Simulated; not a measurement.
# Pb2Ni2O8, a composed functional: a self-consistent calculation at fixed positions

Program: an electronic-structure code (development build), plane waves with its own PAW datasets. The cell is a known structure type with other elements put in, then strained and with its atoms displaced. It was generated, and needn't be a real material.

## Input

Lengths are in Å, energies in eV and positions fractional. Keys for the starting density, mixing and convergence are left out.

```yaml
crystal:
  lattice:
    - [-0.014404, 5.323312, 0.005863]
    - [5.293549, -0.014404, -0.038388]
    - [2.681769, 2.64801, -5.863422]
  atoms:
    - { symbol: Pb, position: [0.873294, 0.613484, 0.74043] }
    - { symbol: Pb, position: [0.141641, 0.394603, 0.246425] }
    - { symbol: Ni, position: [0.386271, 0.150174, 0.75136] }
    - { symbol: Ni, position: [0.611763, 0.856096, 0.249467] }
    - { symbol: O, position: [0.181122, 0.284852, 0.918998] }
    - { symbol: O, position: [0.790098, 0.940442, 0.406212] }
    - { symbol: O, position: [0.425479, 0.811701, 0.897196] }
    - { symbol: O, position: [0.302486, 0.631904, 0.415373] }
    - { symbol: O, position: [0.842691, 0.68318, 0.114002] }
    - { symbol: O, position: [0.221126, 0.075009, 0.567284] }
    - { symbol: O, position: [0.569439, 0.196986, 0.066746] }
    - { symbol: O, position: [0.693382, 0.318839, 0.588697] }
kpoints:
  mp_grid: { grid: [4, 4, 3], shift: [0.5, 0.5, 0.5] }
magnetization:
  spin_polarized: false
scf:
  occupations: { method: fermi_dirac }
  lower_state_search: "off"
hamiltonian:
  pseudopotentials: { kind: paw }
  xc: { exchange: { b88: 0.85, pbe: 0.15 }, correlation: lda }
basis:
  ecutwfc: 420
```

## Result

- Free energy: -40430.6961 eV per cell, -3369.2247 eV per atom (its zero depends on the PAW datasets)
- Energy extrapolated to zero smearing: -40430.5292 eV per cell
- Valence electrons: 112
- k-points at the start of the run: 24
- Spin: not polarised

Electrons near each atom are the smooth valence density's integral over a sphere (radii in Å: Pb 1.40, Ni 1.38, O 0.95). The spheres may overlap, only waves up to 11 Å⁻¹ are summed, and the values aren't ionic charges.

| Atom | Electrons |
|---|---|
| Pb 1 | 11.72 |
| Pb 2 | 11.76 |
| Ni 3 | 19.64 |
| Ni 4 | 18.87 |
| O 5 | 5.62 |
| O 6 | 5.48 |
| O 7 | 5.56 |
| O 8 | 5.62 |
| O 9 | 5.55 |
| O 10 | 5.47 |
| O 11 | 5.52 |
| O 12 | 5.69 |

Long-wave Fourier components of the smooth valence density, as its integral over the cell times exp(-iG·r), in electrons:

| h k l | d, Å | Re | Im |
|---|---|---|---|
| 0 0 1 | 5.847 | -0.88 | -0.59 |
| 1 0 0 | 4.849 | -15.7 | -1.46 |
| 0 1 1 | 4.848 | 16.6 | 0.22 |
| 1 0 1 | 4.841 | 8.97 | -2.14 |
| 0 1 0 | 4.796 | 7.21 | -1.77 |
| 1 -1 0 | 3.764 | 0.51 | -0.52 |
| 1 1 1 | 3.743 | -4.82 | 0.05 |
| 1 -1 -1 | 3.182 | -43.9 | 0.23 |
| 1 1 2 | 3.165 | 42.1 | 1.31 |
| 0 1 2 | 3.160 | -10.2 | -1.88 |
| 1 0 -1 | 3.148 | -15.4 | 0.60 |
| 1 -1 1 | 3.148 | 42.1 | -2.24 |
| 1 0 2 | 3.142 | 18.8 | -3.95 |
| 1 1 0 | 3.140 | -43.0 | 2.87 |

This state isn't known to be the ground state.
